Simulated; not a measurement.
# S8Au2P2, PBEsol: a self-consistent calculation at fixed positions

Program: an electronic-structure code (development build), plane waves with its own PAW datasets. The cell is disordered. It was generated, and needn't be a real material.

## Input

Lengths are in Å, energies in eV and positions fractional. Keys for the starting density, mixing and convergence are left out.

```yaml
crystal:
  lattice:
    - [7.458074, 0.46656, 1.0189]
    - [0.233974, 6.853917, 1.080906]
    - [1.193031, 0.311447, 7.326269]
  atoms:
    - { symbol: S, position: [0.994469, 0.727807, 0.153341] }
    - { symbol: S, position: [0.337146, 0.686617, 0.595966] }
    - { symbol: S, position: [0.753553, 0.811815, 0.541868] }
    - { symbol: S, position: [0.625784, 0.247947, 0.331791] }
    - { symbol: S, position: [0.808173, 0.511465, 0.958338] }
    - { symbol: S, position: [0.23688, 0.436247, 0.350736] }
    - { symbol: Au, position: [0.492296, 0.84492, 0.136992] }
    - { symbol: Au, position: [0.956895, 0.040387, 0.77054] }
    - { symbol: S, position: [0.641311, 0.388279, 0.68688] }
    - { symbol: S, position: [0.21055, 0.382107, 0.951472] }
    - { symbol: P, position: [0.076067, 0.070865, 0.30334] }
    - { symbol: P, position: [0.403156, 0.05026, 0.73097] }
kpoints:
  mp_grid: { grid: [3, 3, 3], shift: [0.0, 0.5, 0.0] }
magnetization:
  spin_polarized: false
scf:
  occupations: { method: fermi_dirac }
  lower_state_search: "off"
hamiltonian:
  pseudopotentials: { kind: paw }
  xc: pbesol
basis:
  ecutwfc: 420
```

## Result

- Free energy: -34553.6809 eV per cell, -2879.4734 eV per atom (its zero depends on the PAW datasets)
- Energy extrapolated to zero smearing: -34553.4630 eV per cell
- Valence electrons: 96
- k-points at the start of the run: 14
- Spin: not polarised

Electrons near each atom are the smooth valence density's integral over a sphere (radii in Å: S 1.32, Au 1.40, P 1.39). The spheres may overlap, only waves up to 11 Å⁻¹ are summed, and the values aren't ionic charges.

| Atom | Electrons |
|---|---|
| S 1 | 4.74 |
| S 2 | 4.74 |
| S 3 | 4.72 |
| S 4 | 4.70 |
| S 5 | 4.71 |
| S 6 | 4.72 |
| Au 7 | 17.43 |
| Au 8 | 17.43 |
| S 9 | 4.71 |
| S 10 | 4.72 |
| P 11 | 3.59 |
| P 12 | 3.61 |

Long-wave Fourier components of the smooth valence density, as its integral over the cell times exp(-iG·r), in electrons:

| h k l | d, Å | Re | Im |
|---|---|---|---|
| 1 0 0 | 7.194 | -1.11 | 2.86 |
| 0 0 1 | 6.990 | 7.71 | 3.21 |
| 0 1 0 | 6.790 | 15.5 | 7.96 |
| 1 0 1 | 5.903 | -6.82 | 17.0 |
| 0 1 1 | 5.362 | 14.3 | 12.5 |
| 1 1 0 | 5.093 | 5.79 | -6.73 |
| 1 1 1 | 4.967 | -12.5 | 8.75 |
| 1 -1 0 | 4.796 | 5.31 | 14.8 |
| 0 1 -1 | 4.493 | -9.13 | -1.11 |
| 1 0 -1 | 4.433 | 6.35 | -17.7 |
| 1 -1 1 | 4.074 | -2.75 | 19.6 |
| 1 -1 -1 | 3.844 | -7.27 | -12.9 |
| 2 0 1 | 3.638 | 1.46 | 0.52 |
| 2 0 0 | 3.597 | 16.3 | 5.45 |

This state isn't known to be the ground state.
